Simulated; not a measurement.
# Ge2Ag2Ba, PBE: a self-consistent calculation at fixed positions

Program: an electronic-structure code (development build), plane waves with its own PAW datasets. The cell is strained, with displaced atoms. It was generated, and needn't be a real material.

## Input

Lengths are in Å, energies in eV and positions fractional. Keys for the starting density, mixing and convergence are left out.

```yaml
crystal:
  lattice:
    - [-0.027748, 4.613366, 0.005719]
    - [4.642091, -0.027748, 0.027832]
    - [2.27469, 2.286135, -5.351416]
  atoms:
    - { symbol: Ge, position: [0.354676, 0.379835, 0.240192] }
    - { symbol: Ge, position: [0.650827, 0.616445, 0.757662] }
    - { symbol: Ag, position: [0.691011, 0.203437, 0.464917] }
    - { symbol: Ag, position: [0.257923, 0.771816, 0.49362] }
    - { symbol: Ba, position: [0.973904, 0.906268, 0.005811] }
kpoints:
  mp_grid: { grid: [4, 4, 4], shift: [0.0, 0.0, 0.0] }
magnetization:
  spin_polarized: false
scf:
  occupations: { method: fermi_dirac }
  lower_state_search: "off"
hamiltonian:
  pseudopotentials: { kind: paw }
  xc: pbe
basis:
  ecutwfc: 420
```

## Result

- Free energy: -29721.6782 eV per cell, -5944.3356 eV per atom (its zero depends on the PAW datasets)
- Energy extrapolated to zero smearing: -29721.6453 eV per cell
- Valence electrons: 76
- k-points at the start of the run: 36
- Spin: not polarised

Electrons near each atom are the smooth valence density's integral over a sphere (radii in Å: Ge 1.40, Ag 1.40, Ba 1.40). The spheres may overlap, only waves up to 11 Å⁻¹ are summed, and the values aren't ionic charges.

| Atom | Electrons |
|---|---|
| Ge 1 | 13.00 |
| Ge 2 | 12.88 |
| Ag 3 | 18.18 |
| Ag 4 | 18.17 |
| Ba 5 | 7.43 |

Long-wave Fourier components of the smooth valence density, as its integral over the cell times exp(-iG·r), in electrons:

| h k l | d, Å | Re | Im |
|---|---|---|---|
| 0 0 1 | 5.368 | -24.5 | -4.52 |
| 0 1 0 | 4.279 | -5.64 | 3.45 |
| 1 0 0 | 4.242 | -14.4 | 0.12 |
| 0 1 1 | 4.242 | -20.6 | 0.73 |
| 1 0 1 | 4.234 | -4.79 | 3.50 |
| 1 -1 0 | 3.292 | -3.22 | -4.44 |
| 1 1 1 | 3.252 | 1.24 | -5.80 |
| 0 1 -1 | 2.851 | 11.4 | 2.00 |
| 1 0 -1 | 2.831 | 20.2 | 0.34 |
| 1 0 2 | 2.824 | 4.01 | -3.53 |
| 0 1 2 | 2.818 | 23.6 | 4.88 |
| 1 -1 1 | 2.815 | 30.6 | 3.64 |
| 1 -1 -1 | 2.798 | 24.1 | -2.13 |
| 1 1 0 | 2.795 | 21.4 | 7.16 |

This state isn't known to be the ground state.
